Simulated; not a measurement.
# TiCs2Cl6, r2SCAN: a self-consistent calculation at fixed positions

Program: an electronic-structure code (development build), plane waves with its own PAW datasets. The cell is a slab in vacuum. It was generated, and needn't be a real material.

## Input

Lengths are in Å, energies in eV and positions fractional. Keys for the starting density, mixing and convergence are left out.

```yaml
crystal:
  lattice:
    - [7.197562, 0.0, 0.0]
    - [-3.523091, -6.620518, 0.0]
    - [0.0, 0.0, 18.772168]
  atoms:
    - { symbol: Ti, position: [0.849044, 0.170724, 0.166313] }
    - { symbol: Cs, position: [0.504547, 0.494883, 0.246922] }
    - { symbol: Cs, position: [0.169373, 0.816594, 0.080957] }
    - { symbol: Cl, position: [0.123797, 0.306724, 0.091166] }
    - { symbol: Cl, position: [0.972692, 0.992837, 0.239012] }
    - { symbol: Cl, position: [0.531258, 0.008325, 0.243482] }
    - { symbol: Cl, position: [0.672863, 0.314633, 0.09316] }
    - { symbol: Cl, position: [0.973054, 0.465979, 0.243484] }
    - { symbol: Cl, position: [0.672878, 0.85605, 0.086226] }
kpoints:
  mp_grid: { grid: [3, 3, 1], shift: [0.0, 0.0, 0.0] }
magnetization:
  spin_polarized: false
scf:
  occupations: { method: methfessel_paxton, width: 0.0302 }
  lower_state_search: "off"
hamiltonian:
  pseudopotentials: { kind: paw }
  xc: r2scan
basis:
  ecutwfc: 500
```

## Result

- Free energy: -20395.7989 eV per cell, -2266.1999 eV per atom (its zero depends on the PAW datasets)
- Energy extrapolated to zero smearing: -20395.7989 eV per cell
- Valence electrons: 72
- k-points at the start of the run: 5
- Spin: not polarised

Electrons near each atom are the smooth valence density's integral over a sphere (radii in Å: Ti 1.40, Cs 1.40, Cl 1.28). The spheres may overlap, only waves up to 11 Å⁻¹ are summed, and the values aren't ionic charges.

| Atom | Electrons |
|---|---|
| Ti 1 | 10.77 |
| Cs 2 | 6.67 |
| Cs 3 | 6.67 |
| Cl 4 | 6.25 |
| Cl 5 | 6.22 |
| Cl 6 | 6.20 |
| Cl 7 | 6.21 |
| Cl 8 | 6.21 |
| Cl 9 | 6.19 |

Long-wave Fourier components of the smooth valence density, as its integral over the cell times exp(-iG·r), in electrons:

| h k l | d, Å | Re | Im |
|---|---|---|---|
| 0 0 1 | 18.772 | 32.1 | -54.9 |
| 0 0 2 | 9.386 | -20.5 | -36.5 |
| 0 1 0 | 6.620 | 6.53 | -11.0 |
| 1 0 0 | 6.354 | 7.11 | 12.6 |
| 1 -1 0 | 6.293 | -6.82 | 11.8 |
| 0 0 3 | 6.257 | -15.4 | -0.11 |
| 0 1 1 | 6.244 | -5.48 | -9.17 |
| 0 1 -1 | 6.244 | 14.5 | 0.06 |
| 1 0 1 | 6.019 | 15.8 | -0.43 |
| 1 0 -1 | 6.019 | -6.37 | 10.2 |
| 1 -1 1 | 5.967 | 5.48 | 10.3 |
| 1 -1 -1 | 5.967 | -14.4 | 0.73 |
| 0 1 2 | 5.410 | -9.22 | 0.56 |
| 0 1 -2 | 5.410 | 7.65 | 12.3 |

This state isn't known to be the ground state.
